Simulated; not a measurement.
# Lu2S2, r2SCAN: a self-consistent calculation at fixed positions

Program: an electronic-structure code (development build), plane waves with its own PAW datasets. The cell is strained, with displaced atoms. It was generated, and needn't be a real material.

## Input

Lengths are in Å, energies in eV and positions fractional. Keys for the starting density, mixing and convergence are left out.

```yaml
crystal:
  lattice:
    - [-2.860167, 5.602957, 2.797269]
    - [2.647308, 0.020426, 2.543559]
    - [2.696996, 2.734524, -0.029262]
  atoms:
    - { symbol: Lu, position: [0.014055, 0.052863, 0.940757] }
    - { symbol: Lu, position: [0.518534, 0.531501, 0.940172] }
    - { symbol: S, position: [0.242161, 0.761784, 0.465462] }
    - { symbol: S, position: [0.758752, 0.253822, 0.522285] }
kpoints:
  mp_grid: { grid: [3, 6, 6], shift: [0.0, 0.5, 0.0] }
magnetization:
  spin_polarized: false
scf:
  occupations: { method: fermi_dirac, width: 0.0467 }
  lower_state_search: "off"
hamiltonian:
  pseudopotentials: { kind: paw }
  xc: r2scan
basis:
  ecutwfc: 500
```

## Result

- Free energy: -31306.8001 eV per cell, -7826.7000 eV per atom (its zero depends on the PAW datasets)
- Energy extrapolated to zero smearing: -31306.7941 eV per cell
- Valence electrons: 62
- k-points at the start of the run: 54
- Spin: not polarised

Electrons near each atom are the smooth valence density's integral over a sphere (radii in Å: Lu 1.40, S 1.32). The spheres may overlap, only waves up to 11 Å⁻¹ are summed, and the values aren't ionic charges.

| Atom | Electrons |
|---|---|
| Lu 1 | 23.06 |
| Lu 2 | 22.99 |
| S 3 | 5.60 |
| S 4 | 5.63 |

Long-wave Fourier components of the smooth valence density, as the integral over the cell of the density times exp(-iG·r), in electrons:

| h k l | d, Å | Re | Im |
|---|---|---|---|
| 1 0 0 | 6.480 | 0.60 | 0.64 |
| 1 0 1 | 3.277 | -1.54 | 0.38 |
| 2 0 0 | 3.240 | 29.1 | -7.31 |
| 0 1 1 | 3.216 | 1.22 | -2.47 |
| 0 0 1 | 3.120 | 27.1 | 12.7 |
| 0 1 0 | 3.111 | -0.46 | -2.29 |
| 1 1 1 | 3.072 | 29.4 | 0.31 |
| 1 -1 0 | 3.039 | 28.6 | 5.37 |
| 2 0 1 | 2.761 | 36.6 | 5.66 |
| 1 -1 -1 | 2.721 | 36.0 | -6.75 |
| 1 1 0 | 2.617 | 33.3 | -11.5 |
| 1 0 -1 | 2.501 | 0.71 | 0.40 |
| 2 -1 0 | 2.493 | -0.64 | 2.88 |
| 2 1 1 | 2.478 | -1.06 | -1.23 |

This state isn't known to be the ground state.
